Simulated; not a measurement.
# Ni8Ga8, PBE: a self-consistent calculation at fixed positions

Program: an electronic-structure code (development build), plane waves with its own PAW datasets. The cell is disordered. It was generated, and needn't be a real material.

## Input

Lengths are in Å, energies in eV and positions fractional. Keys for the starting density, mixing and convergence are left out.

```yaml
crystal:
  lattice:
    - [6.263989, -1.776833, -2.238845]
    - [-0.184143, 5.63802, -0.689528]
    - [-0.272526, 0.670947, 5.845931]
  atoms:
    - { symbol: Ni, position: [0.647661, 0.050672, 0.96775] }
    - { symbol: Ni, position: [0.489699, 0.680576, 0.430907] }
    - { symbol: Ni, position: [0.779915, 0.558634, 0.736797] }
    - { symbol: Ni, position: [0.594653, 0.624611, 0.987972] }
    - { symbol: Ni, position: [0.761152, 0.010118, 0.395516] }
    - { symbol: Ni, position: [0.177372, 0.548054, 0.762673] }
    - { symbol: Ni, position: [0.355984, 0.233718, 0.794871] }
    - { symbol: Ni, position: [0.347816, 0.295395, 0.187321] }
    - { symbol: Ga, position: [0.046684, 0.900216, 0.715757] }
    - { symbol: Ga, position: [0.951442, 0.888543, 0.057818] }
    - { symbol: Ga, position: [0.100207, 0.210348, 0.382831] }
    - { symbol: Ga, position: [0.348012, 0.891534, 0.084566] }
    - { symbol: Ga, position: [0.211858, 0.84388, 0.446375] }
    - { symbol: Ga, position: [0.978982, 0.296539, 0.967917] }
    - { symbol: Ga, position: [0.736673, 0.415767, 0.336477] }
    - { symbol: Ga, position: [0.549862, 0.160454, 0.561507] }
kpoints:
  mp_grid: { grid: [3, 4, 4], shift: [0.5, 0.5, 0.0] }
magnetization:
  spin_polarized: false
scf:
  occupations: { method: fermi_dirac }
  lower_state_search: "off"
hamiltonian:
  pseudopotentials: { kind: paw }
  xc: pbe
basis:
  ecutwfc: 420
```

## Result

- Free energy: -76978.9024 eV per cell, -4811.1814 eV per atom (its zero depends on the PAW datasets)
- Energy extrapolated to zero smearing: -76978.7567 eV per cell
- Valence electrons: 248
- k-points at the start of the run: 24
- Spin: not polarised

Electrons near each atom are the smooth valence density's integral over a sphere (radii in Å: Ni 1.38, Ga 1.40). The spheres may overlap, only waves up to 11 Å⁻¹ are summed, and the values aren't ionic charges.

| Atom | Electrons |
|---|---|
| Ni 1 | 18.03 |
| Ni 2 | 17.78 |
| Ni 3 | 18.06 |
| Ni 4 | 17.77 |
| Ni 5 | 17.99 |
| Ni 6 | 17.80 |
| Ni 7 | 18.09 |
| Ni 8 | 18.08 |
| Ga 9 | 12.75 |
| Ga 10 | 12.74 |
| Ga 11 | 12.64 |
| Ga 12 | 12.56 |
| Ga 13 | 12.59 |
| Ga 14 | 12.50 |
| Ga 15 | 12.32 |
| Ga 16 | 12.66 |

Long-wave Fourier components of the smooth valence density, as its integral over the cell times exp(-iG·r), in electrons:

| h k l | d, Å | Re | Im |
|---|---|---|---|
| 1 0 0 | 6.092 | -21.5 | 2.09 |
| 0 1 0 | 5.471 | 8.41 | -7.66 |
| 0 0 1 | 5.377 | 8.90 | 7.66 |
| 1 0 -1 | 5.227 | -5.45 | -11.9 |
| 1 -1 0 | 4.760 | 16.5 | -1.42 |
| 0 1 -1 | 4.078 | 4.71 | 16.4 |
| 1 -1 -1 | 4.028 | -12.3 | 11.5 |
| 0 1 1 | 3.631 | -8.85 | -24.8 |
| 1 1 0 | 3.614 | -1.78 | 3.48 |
| 1 1 -1 | 3.572 | -2.71 | 20.8 |
| 1 0 1 | 3.401 | 2.65 | 14.7 |
| 2 0 -1 | 3.288 | -2.42 | 9.37 |
| 1 -1 1 | 3.231 | 30.4 | -7.52 |
| 2 -1 -1 | 3.141 | 0.10 | -4.11 |

This state isn't known to be the ground state.
